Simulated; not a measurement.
# Y4Li4F16Hg, a composed functional: a self-consistent calculation at fixed positions

Program: an electronic-structure code (development build), plane waves with its own PAW datasets. The cell is a crystal's, with a point defect. It was generated, and needn't be a real material.

## Input

Lengths are in Å, energies in eV and positions fractional. Keys for the starting density, mixing and convergence are left out.

```yaml
crystal:
  lattice:
    - [-2.702018, 8.106624, 5.610739]
    - [5.376525, -0.009098, -0.000104]
    - [2.683822, 2.706755, -5.626046]
  atoms:
    - { symbol: "Y", position: [0.245647, 0.498857, 0.251957] }
    - { symbol: "Y", position: [0.750312, 0.498453, 0.74895] }
    - { symbol: "Y", position: [0.117482, 0.747297, 0.630229] }
    - { symbol: "Y", position: [0.622501, 0.746575, 0.121487] }
    - { symbol: Li, position: [3.4e-05, 0.998985, 0.00272] }
    - { symbol: Li, position: [0.494168, 0.983724, 0.500249] }
    - { symbol: Li, position: [0.373265, 0.240968, 0.872114] }
    - { symbol: Li, position: [0.875031, 0.255147, 0.369149] }
    - { symbol: F, position: [0.116529, 0.33424, 0.969931] }
    - { symbol: F, position: [0.614156, 0.320347, 0.467608] }
    - { symbol: F, position: [0.040634, 0.164915, 0.395906] }
    - { symbol: F, position: [0.540005, 0.174823, 0.894886] }
    - { symbol: F, position: [0.464967, 0.826621, 0.3065] }
    - { symbol: F, position: [0.969989, 0.834756, 0.818458] }
    - { symbol: F, position: [0.280332, 0.475254, 0.638557] }
    - { symbol: F, position: [0.789539, 0.474559, 0.143019] }
    - { symbol: F, position: [0.263501, 0.910671, 0.912923] }
    - { symbol: F, position: [0.76077, 0.928119, 0.412348] }
    - { symbol: F, position: [0.339186, 0.075141, 0.489153] }
    - { symbol: F, position: [0.839039, 0.063719, 0.987047] }
    - { symbol: F, position: [0.420623, 0.435856, 0.062803] }
    - { symbol: F, position: [0.921314, 0.439176, 0.56138] }
    - { symbol: F, position: [0.081703, 0.776954, 0.241612] }
    - { symbol: F, position: [0.587855, 0.776636, 0.73288] }
    - { symbol: Hg, position: [0.630792, 0.157723, 0.262412] }
kpoints:
  mp_grid: { grid: [2, 4, 3], shift: [0.5, 0.0, 0.5] }
magnetization:
  spin_polarized: false
scf:
  occupations: { method: gaussian, width: 0.0634 }
  lower_state_search: "off"
hamiltonian:
  pseudopotentials: { kind: paw }
  xc:
    exchange: { pbe: { weight: 1.0, kappa: 0.832, mu: 0.2638 } }
    correlation: pbe
basis:
  ecutwfc: 420
```

## Result

- Free energy: -43241.4930 eV per cell, -1729.6597 eV per atom (its zero depends on the PAW datasets)
- Energy extrapolated to zero smearing: -43241.4929 eV per cell
- Valence electrons: 188
- k-points at the start of the run: 12
- Spin: not polarised

Electrons near each atom are the smooth valence density's integral over a sphere (radii in Å: Y 1.40, Li 1.40, F 0.96, Hg 1.40). The spheres may overlap, only waves up to 11 Å⁻¹ are summed, and the values aren't ionic charges.

| Atom | Electrons |
|---|---|
| Y 1 | 8.53 |
| Y 2 | 8.54 |
| Y 3 | 8.57 |
| Y 4 | 8.78 |
| Li 5 | 5.12 |
| Li 6 | 5.42 |
| Li 7 | 4.48 |
| Li 8 | 4.92 |
| F 9 | 6.71 |
| F 10 | 6.80 |
| F 11 | 6.71 |
| F 12 | 6.73 |
| F 13 | 6.78 |
| F 14 | 6.71 |
| F 15 | 6.70 |
| F 16 | 6.80 |
| F 17 | 6.71 |
| F 18 | 6.86 |
| F 19 | 6.71 |
| F 20 | 6.71 |
| F 21 | 6.71 |
| F 22 | 6.71 |
| F 23 | 6.71 |
| F 24 | 6.71 |
| Hg 25 | 19.61 |

Long-wave Fourier components of the smooth valence density, as the integral over the cell of the density times exp(-iG·r), in electrons:

| h k l | d, Å | Re | Im |
|---|---|---|---|
| 1 0 0 | 9.735 | -12.1 | 13.8 |
| 0 0 1 | 6.169 | -0.97 | -17.8 |
| 1 0 -1 | 5.622 | -13.3 | -12.8 |
| 1 0 1 | 4.878 | 8.68 | 14.7 |
| 2 0 0 | 4.867 | -2.71 | -22.6 |
| 1 -1 -1 | 4.851 | 0.20 | -11.0 |
| 0 1 0 | 4.850 | 5.23 | -7.97 |
| 1 -1 0 | 4.715 | -16.5 | -2.68 |
| 0 1 1 | 4.703 | -14.7 | -6.80 |
| 2 0 -1 | 4.149 | 14.9 | 0.79 |
| 2 -1 -1 | 4.052 | 9.43 | 14.8 |
| 1 1 0 | 4.045 | 3.47 | 15.9 |
| 2 -1 0 | 3.819 | 13.2 | -9.58 |
| 1 1 1 | 3.806 | 15.4 | -3.73 |

This state isn't known to be the ground state.
